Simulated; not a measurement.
# BaPtGe3, PBE: a self-consistent calculation at fixed positions

Program: an electronic-structure code (development build), plane waves with its own PAW datasets. The cell is strained, with displaced atoms. It was generated, and needn't be a real material.

## Input

Lengths are in Å, energies in eV and positions fractional. Keys for the starting density, mixing and convergence are left out.

```yaml
crystal:
  lattice:
    - [-0.011527, 4.606363, -0.01401]
    - [4.607765, -0.011527, 0.001853]
    - [2.296042, 2.313127, -5.143492]
  atoms:
    - { symbol: Ba, position: [0.021813, 0.990325, 0.987216] }
    - { symbol: Pt, position: [0.587005, 0.646041, 0.761948] }
    - { symbol: Ge, position: [0.330244, 0.407337, 0.25615] }
    - { symbol: Ge, position: [0.737445, 0.29136, 0.479253] }
    - { symbol: Ge, position: [0.229727, 0.757453, 0.48569] }
kpoints:
  mp_grid: { grid: [4, 4, 4], shift: [0.0, 0.0, 0.5] }
magnetization:
  spin_polarized: false
scf:
  occupations: { method: fermi_dirac }
  lower_state_search: "off"
hamiltonian:
  pseudopotentials: { kind: paw }
  xc: pbe
basis:
  ecutwfc: 420
```

## Result

- Free energy: -31359.9238 eV per cell, -6271.9848 eV per atom (its zero depends on the PAW datasets)
- Energy extrapolated to zero smearing: -31359.8864 eV per cell
- Valence electrons: 70
- k-points at the start of the run: 32
- Spin: not polarised

Electrons near each atom are the smooth valence density's integral over a sphere (radii in Å: Ba 1.40, Pt 1.40, Ge 1.40). The spheres may overlap, only waves up to 11 Å⁻¹ are summed, and the values aren't ionic charges.

| Atom | Electrons |
|---|---|
| Ba 1 | 7.41 |
| Pt 2 | 17.01 |
| Ge 3 | 13.12 |
| Ge 4 | 12.93 |
| Ge 5 | 12.92 |

Long-wave Fourier components of the smooth valence density, as its integral over the cell times exp(-iG·r), in electrons:

| h k l | d, Å | Re | Im |
|---|---|---|---|
| 0 0 1 | 5.137 | -16.6 | 0.88 |
| 1 0 1 | 4.213 | -12.3 | -5.75 |
| 0 1 0 | 4.205 | -14.7 | 5.47 |
| 0 1 1 | 4.203 | -10.0 | 2.85 |
| 1 0 0 | 4.194 | -11.3 | -3.44 |
| 1 -1 0 | 3.266 | 4.15 | 3.05 |
| 1 1 1 | 3.249 | 5.57 | -0.42 |
| 1 -1 1 | 2.762 | 21.0 | 7.45 |
| 1 0 2 | 2.756 | 15.3 | 1.29 |
| 1 1 2 | 2.751 | 21.2 | 4.06 |
| 1 -1 -1 | 2.750 | 20.5 | 0.90 |
| 0 1 -1 | 2.750 | 17.8 | -1.54 |
| 0 1 2 | 2.748 | 14.4 | -3.73 |
| 1 1 0 | 2.742 | 21.2 | -1.81 |

This state isn't known to be the ground state.
